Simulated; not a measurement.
# La2GeMgO6, PBE: a self-consistent calculation at fixed positions

Program: an electronic-structure code (development build), plane waves with its own PAW datasets. The cell is strained, with displaced atoms. It was generated, and needn't be a real material.

## Input

Lengths are in Å, energies in eV and positions fractional. Keys for the starting density, mixing and convergence are left out.

```yaml
crystal:
  lattice:
    - [2.795475, 1.61456, 4.512293]
    - [-2.793887, 1.616834, 4.510493]
    - [0.002763, -3.222145, 4.50808]
  atoms:
    - { symbol: La, position: [0.754379, 0.726729, 0.746477] }
    - { symbol: Ge, position: [0.474348, 0.465969, 0.536694] }
    - { symbol: Mg, position: [0.97664, 0.003009, 0.061364] }
    - { symbol: O, position: [0.672487, 0.27722, 0.789575] }
    - { symbol: O, position: [0.801303, 0.661487, 0.262747] }
    - { symbol: O, position: [0.22186, 0.789552, 0.709518] }
    - { symbol: O, position: [0.199471, 0.35161, 0.709537] }
    - { symbol: O, position: [0.753846, 0.220506, 0.288757] }
    - { symbol: O, position: [0.337236, 0.711352, 0.254048] }
    - { symbol: La, position: [0.235983, 0.247121, 0.237625] }
kpoints:
  mp_grid: { grid: [4, 4, 4], shift: [0.5, 0.5, 0.0] }
magnetization:
  spin_polarized: false
scf:
  occupations: { method: fermi_dirac }
  lower_state_search: "off"
hamiltonian:
  pseudopotentials: { kind: paw }
  xc: pbe
basis:
  ecutwfc: 420
```

## Result

- Free energy: -22133.5482 eV per cell, -2213.3548 eV per atom (its zero depends on the PAW datasets)
- Energy extrapolated to zero smearing: -22133.5482 eV per cell
- Valence electrons: 82
- k-points at the start of the run: 32
- Spin: not polarised

Electrons near each atom are the smooth valence density's integral over a sphere (radii in Å: La 1.40, Ge 1.40, Mg 1.40, O 0.95). The spheres may overlap, only waves up to 11 Å⁻¹ are summed, and the values aren't ionic charges.

| Atom | Electrons |
|---|---|
| La 1 | 8.17 |
| Ge 2 | 15.71 |
| Mg 3 | 9.93 |
| O 4 | 5.77 |
| O 5 | 5.70 |
| O 6 | 5.68 |
| O 7 | 5.96 |
| O 8 | 5.80 |
| O 9 | 5.82 |
| La 10 | 8.18 |

Long-wave Fourier components of the smooth valence density, as its integral over the cell times exp(-iG·r), in electrons:

| h k l | d, Å | Re | Im |
|---|---|---|---|
| 0 1 0 | 4.559 | -9.71 | -2.41 |
| 1 0 0 | 4.558 | -3.10 | -0.35 |
| 0 0 1 | 4.553 | -6.33 | -0.90 |
| 1 1 1 | 4.510 | -8.28 | -3.48 |
| 1 1 0 | 3.938 | 16.5 | 4.61 |
| 1 0 1 | 3.937 | 16.3 | -0.39 |
| 0 1 1 | 3.933 | 15.3 | -5.11 |
| 1 -1 0 | 2.795 | 13.5 | 0.08 |
| 0 1 -1 | 2.795 | 14.7 | 5.70 |
| 1 0 -1 | 2.792 | 11.2 | 7.79 |
| 2 1 1 | 2.774 | 15.8 | 5.09 |
| 1 2 1 | 2.773 | 15.3 | 2.04 |
| 1 1 2 | 2.771 | 13.6 | -0.48 |
| 1 -1 1 | 2.383 | 0.68 | -0.22 |

This state isn't known to be the ground state.
